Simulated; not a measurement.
# TbO2, r2SCAN: a self-consistent calculation at fixed positions

Program: an electronic-structure code (development build), plane waves with its own PAW datasets. The cell is a known structure type with other elements put in, at an estimated volume. It was generated, and needn't be a real material.

## Input

Lengths are in Å, energies in eV and positions fractional. Keys for the starting density, mixing and convergence are left out.

```yaml
crystal:
  lattice:
    - [0.0, 2.57195966, 2.57195966]
    - [2.57195966, 0.0, 2.57195966]
    - [2.57195966, 2.57195966, 0.0]
  atoms:
    - { symbol: Tb, position: [0.0, 0.0, 0.0], spin: 7.0 }
    - { symbol: O, position: [0.25, 0.25, 0.25] }
    - { symbol: O, position: [0.75, 0.75, 0.75] }
kpoints:
  mp_grid: { grid: [6, 6, 6], shift: [0.0, 0.0, 0.0] }
magnetization:
  spin_polarized: true
scf:
  occupations: { method: fermi_dirac }
hamiltonian:
  pseudopotentials: { kind: paw }
  xc: r2scan
basis:
  ecutwfc: 500
```

## Result

- Free energy: -11098.9095 eV per cell, -3699.6365 eV per atom (its zero depends on the PAW datasets)
- Energy extrapolated to zero smearing: -11098.9080 eV per cell
- Valence electrons: 31
- k-points at the start of the run: 16
- Spin: collinear
- Total spin moment of the cell: about 7.0 μB

Electrons near each atom are the smooth valence density's integral over a sphere (radii in Å: Tb 1.40, O 0.95). The spheres may overlap, only waves up to 11 Å⁻¹ are summed, and the values aren't ionic charges. The spin moments are the program's own, from other spheres that don't overlap.

| Atom | Electrons | Spin moment, μB |
|---|---|---|
| Tb 1 | 16.99 | 6.42 |
| O 2 | 5.81 | 0.25 |
| O 3 | 5.81 | 0.25 |

Long-wave Fourier components of the smooth valence density, as its integral over the cell times exp(-iG·r), in electrons:

| h k l | d, Å | Re | Im |
|---|---|---|---|
| 0 1 0 | 2.970 | 11.3 | 0.00 |
| 1 0 0 | 2.970 | 11.3 | 0.00 |
| 1 1 1 | 2.970 | 11.3 | 0.00 |
| 0 0 1 | 2.970 | 11.3 | 0.00 |
| 0 1 1 | 2.572 | 1.79 | 0.00 |
| 1 0 1 | 2.572 | 1.79 | 0.00 |
| 1 1 0 | 2.572 | 1.79 | 0.00 |
| 1 -1 0 | 1.819 | 11.8 | 0.00 |
| 1 2 1 | 1.819 | 11.8 | 0.00 |
| 2 1 1 | 1.819 | 11.8 | 0.00 |
| 0 1 -1 | 1.819 | 11.8 | 0.00 |
| 1 0 -1 | 1.819 | 11.8 | 0.00 |
| 1 1 2 | 1.819 | 11.8 | 0.00 |
| 0 2 1 | 1.551 | 4.80 | 0.00 |

This state isn't known to be the ground state. An open f shell has many self-consistent states, and a run often ends in a higher one.
